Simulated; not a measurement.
# Co4Mn2Sn2, BLYP: a self-consistent calculation at fixed positions

Program: an electronic-structure code (development build), plane waves with its own PAW datasets. The cell is a slab in vacuum. It was generated, and needn't be a real material.

## Input

Lengths are in Å, energies in eV and positions fractional. Keys for the starting density, mixing and convergence are left out.

```yaml
crystal:
  lattice:
    - [4.239822, 0.0, 0.0]
    - [2.116342, -3.723033, 0.0]
    - [0.0, 0.0, 16.712302]
  atoms:
    - { symbol: Co, position: [0.33198, 0.224221, 0.020763] }
    - { symbol: Co, position: [0.552408, 0.665714, 0.231889] }
    - { symbol: Co, position: [0.970856, 0.960762, 0.127921] }
    - { symbol: Co, position: [0.279023, 0.270443, 0.327298] }
    - { symbol: Mn, position: [0.252564, 0.310554, 0.182666] }
    - { symbol: Mn, position: [0.593975, 0.641982, 0.389172] }
    - { symbol: Sn, position: [0.651378, 0.672696, 0.084683] }
    - { symbol: Sn, position: [0.019343, 0.945695, 0.281372] }
kpoints:
  mp_grid: { grid: [5, 5, 1], shift: [0.5, 0.5, 0.0] }
magnetization:
  spin_polarized: false
scf:
  occupations: { method: methfessel_paxton, width: 0.225 }
  lower_state_search: "off"
hamiltonian:
  pseudopotentials: { kind: paw }
  xc: blyp
basis:
  ecutwfc: 420
```

## Result

- Free energy: -40420.8274 eV per cell, -5052.6034 eV per atom (its zero depends on the PAW datasets)
- Energy extrapolated to zero smearing: -40420.7982 eV per cell
- Valence electrons: 126
- k-points at the start of the run: 13
- Spin: not polarised

Electrons near each atom are the smooth valence density's integral over a sphere (radii in Å: Co 1.39, Mn 1.40, Sn 1.40). The spheres may overlap, only waves up to 11 Å⁻¹ are summed, and the values aren't ionic charges.

| Atom | Electrons |
|---|---|
| Co 1 | 16.35 |
| Co 2 | 17.16 |
| Co 3 | 16.84 |
| Co 4 | 16.81 |
| Mn 5 | 14.66 |
| Mn 6 | 14.10 |
| Sn 7 | 12.64 |
| Sn 8 | 12.81 |

Long-wave Fourier components of the smooth valence density, as its integral over the cell times exp(-iG·r), in electrons:

| h k l | d, Å | Re | Im |
|---|---|---|---|
| 0 0 1 | 16.712 | 26.3 | -89.2 |
| 0 0 2 | 8.356 | -22.5 | -13.7 |
| 0 0 3 | 5.571 | 13.1 | -9.50 |
| 0 0 4 | 4.178 | -5.39 | -13.0 |
| 0 1 0 | 3.723 | -0.05 | -2.10 |
| 1 0 0 | 3.686 | -14.6 | -17.3 |
| 1 1 0 | 3.683 | -15.5 | -12.3 |
| 0 1 1 | 3.634 | 13.4 | -7.30 |
| 0 1 -1 | 3.634 | 6.06 | -8.52 |
| 1 0 1 | 3.599 | -7.98 | 0.28 |
| 1 0 -1 | 3.599 | 14.0 | -12.2 |
| 1 1 1 | 3.597 | -18.6 | 11.8 |
| 1 1 -1 | 3.597 | 2.34 | 4.26 |
| 0 1 2 | 3.401 | 3.82 | -17.5 |

This state isn't known to be the ground state.
